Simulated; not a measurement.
# NaNbO3, PBE with spin-orbit coupling: a self-consistent calculation at fixed positions

Program: an electronic-structure code (development build), plane waves with its own PAW datasets. The cell matches entry 1011064 of the Crystallography Open Database, at 1.023 times its volume per atom.

## Input

Lengths are in Å, energies in eV and positions fractional. Keys for the starting density, mixing and convergence are left out.

```yaml
crystal:
  lattice:
    - [3.935822, 0.0, 0.0]
    - [0.0, 3.935822, 0.0]
    - [0.0, 0.0, 3.935822]
  atoms:
    - { symbol: Na, position: [0.0, 0.0, 0.0] }
    - { symbol: Nb, position: [0.5, 0.5, 0.5], spin: 1, spin_axis: [0.0, 0.0, 1.0] }
    - { symbol: O, position: [0.5, 0.5, 0.0] }
    - { symbol: O, position: [0.0, 0.5, 0.5] }
    - { symbol: O, position: [0.5, 0.0, 0.5] }
kpoints:
  mp_grid: { grid: [5, 5, 5], shift: [0.5, 0.5, 0.5] }
magnetization:
  noncollinear: true
  spin_orbit: true
scf:
  occupations: { method: gaussian, width: 0.0428 }
hamiltonian:
  pseudopotentials: { kind: paw_fr }
  xc: pbe
basis:
  ecutwfc: 420
```

## Result

- Free energy: -7747.0071 eV per cell, -1549.4014 eV per atom (its zero depends on the PAW datasets)
- Energy extrapolated to zero smearing: -7747.0071 eV per cell
- Valence electrons: 40
- k-points at the start of the run: 18
- Spin: spinor wavefunctions, with every site's spin moment under 0.01 μB

Electrons near each atom are the smooth valence density's integral over a sphere (radii in Å: Na 1.40, Nb 1.40, O 0.95). The spheres may overlap, only waves up to 11 Å⁻¹ are summed, and the values aren't ionic charges.

| Atom | Electrons |
|---|---|
| Na 1 | 8.21 |
| Nb 2 | 12.17 |
| O 3 | 5.78 |
| O 4 | 5.78 |
| O 5 | 5.78 |

Long-wave Fourier components of the smooth valence density, as its integral over the cell times exp(-iG·r), in electrons:

| h k l | d, Å | Re | Im |
|---|---|---|---|
| 0 0 1 | 3.936 | -6.24 | 0.00 |
| 0 1 0 | 3.936 | -6.24 | 0.00 |
| 1 0 0 | 3.936 | -6.24 | 0.00 |
| 0 1 1 | 2.783 | 8.20 | 0.00 |
| 0 1 -1 | 2.783 | 8.20 | 0.00 |
| 1 0 1 | 2.783 | 8.20 | 0.00 |
| 1 0 -1 | 2.783 | 8.20 | 0.00 |
| 1 1 0 | 2.783 | 8.20 | 0.00 |
| 1 -1 0 | 2.783 | 8.20 | 0.00 |
| 1 1 1 | 2.272 | 11.9 | 0.00 |
| 1 1 -1 | 2.272 | 11.9 | 0.00 |
| 1 -1 1 | 2.272 | 11.9 | 0.00 |
| 1 -1 -1 | 2.272 | 11.9 | 0.00 |
| 0 0 2 | 1.968 | 17.8 | 0.00 |

This state isn't known to be the ground state.
